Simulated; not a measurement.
# Tm3SiMn3Ga2, r2SCAN +U: a self-consistent calculation at fixed positions

Program: an electronic-structure code (development build), plane waves with its own PAW datasets. The cell is strained, with displaced atoms. It was generated, and needn't be a real material.

## Input

Lengths are in Å, energies in eV and positions fractional. Keys for the starting density, mixing and convergence are left out.

```yaml
crystal:
  lattice:
    - [3.419154, 5.999638, -0.066406]
    - [-3.2467, 5.900072, 0.013983]
    - [-0.048982, -0.018441, 4.218342]
  atoms:
    - { symbol: Tm, position: [0.590972, 0.416813, 0.48814] }
    - { symbol: Tm, position: [0.420243, 0.004945, 0.52657] }
    - { symbol: Tm, position: [0.000515, 0.587222, 0.53742] }
    - { symbol: Si, position: [0.008417, 0.998983, 0.503648] }
    - { symbol: Mn, position: [0.248919, 0.76376, 0.022078] }
    - { symbol: Mn, position: [0.765394, 0.979528, 0.022633] }
    - { symbol: Mn, position: [0.00308, 0.239229, 0.005905] }
    - { symbol: Ga, position: [0.32778, 0.32892, 0.988765] }
    - { symbol: Ga, position: [0.657548, 0.656157, 0.995438] }
kpoints:
  mp_grid: { grid: [3, 3, 4], shift: [0.5, 0.0, 0.5] }
magnetization:
  spin_polarized: false
scf:
  occupations: { method: fermi_dirac }
hamiltonian:
  pseudopotentials: { kind: paw }
  xc: r2scan
  hubbard:
    projectors: all-electron-ortho-atomic
    sites:
      - { species: Mn, l: d, u_eff: 6.99 }
      - { species: Tm, l: f, u_eff: 3.89 }
basis:
  ecutwfc: 500
```

## Result

- Free energy: -58678.9324 eV per cell, -6519.8814 eV per atom (its zero depends on the PAW datasets)
- Energy extrapolated to zero smearing: -58678.7249 eV per cell
- Valence electrons: 144
- k-points at the start of the run: 18
- Spin: not polarised

Electrons near each atom are the smooth valence density's integral over a sphere (radii in Å: Tm 1.40, Si 1.40, Mn 1.40, Ga 1.40). The spheres may overlap, only waves up to 11 Å⁻¹ are summed, and the values aren't ionic charges.

| Atom | Electrons |
|---|---|
| Tm 1 | 20.91 |
| Tm 2 | 20.92 |
| Tm 3 | 20.91 |
| Si 4 | 3.46 |
| Mn 5 | 14.39 |
| Mn 6 | 14.33 |
| Mn 7 | 14.41 |
| Ga 8 | 12.30 |
| Ga 9 | 12.36 |

Eigenvalues of the Hubbard occupation matrices (for one spin):

- Tm 1 4f: 0.26 1.00 1.00 1.00 1.00 1.00 1.00
- Tm 2 4f: 0.26 1.00 1.00 1.00 1.00 1.00 1.00
- Tm 3 4f: 0.26 1.00 1.00 1.00 1.00 1.00 1.00
- Mn 5 3d: 0.03 0.04 0.91 0.92 0.94
- Mn 6 3d: 0.02 0.04 0.91 0.93 0.94
- Mn 7 3d: 0.04 0.04 0.92 0.93 0.94

Long-wave Fourier components of the smooth valence density, as its integral over the cell times exp(-iG·r), in electrons:

| h k l | d, Å | Re | Im |
|---|---|---|---|
| 1 1 0 | 5.948 | -9.64 | -1.82 |
| 1 0 0 | 5.887 | -8.74 | 0.14 |
| 0 1 0 | 5.742 | -8.38 | 0.96 |
| 0 0 1 | 4.217 | 1.11 | 3.25 |
| 1 0 -1 | 3.469 | 10.8 | -3.20 |
| 1 1 -1 | 3.454 | 12.6 | 7.08 |
| 2 1 0 | 3.452 | -9.35 | 13.6 |
| 1 1 1 | 3.427 | 12.4 | -11.2 |
| 0 1 1 | 3.426 | 12.2 | -0.46 |
| 1 0 1 | 3.389 | 15.6 | -0.17 |
| 0 1 -1 | 3.373 | 13.8 | 2.88 |
| 1 2 0 | 3.364 | -12.7 | -6.25 |
| 1 -1 0 | 3.331 | -7.81 | -11.2 |
| 2 2 0 | 2.974 | 12.5 | -8.14 |

This state isn't known to be the ground state.
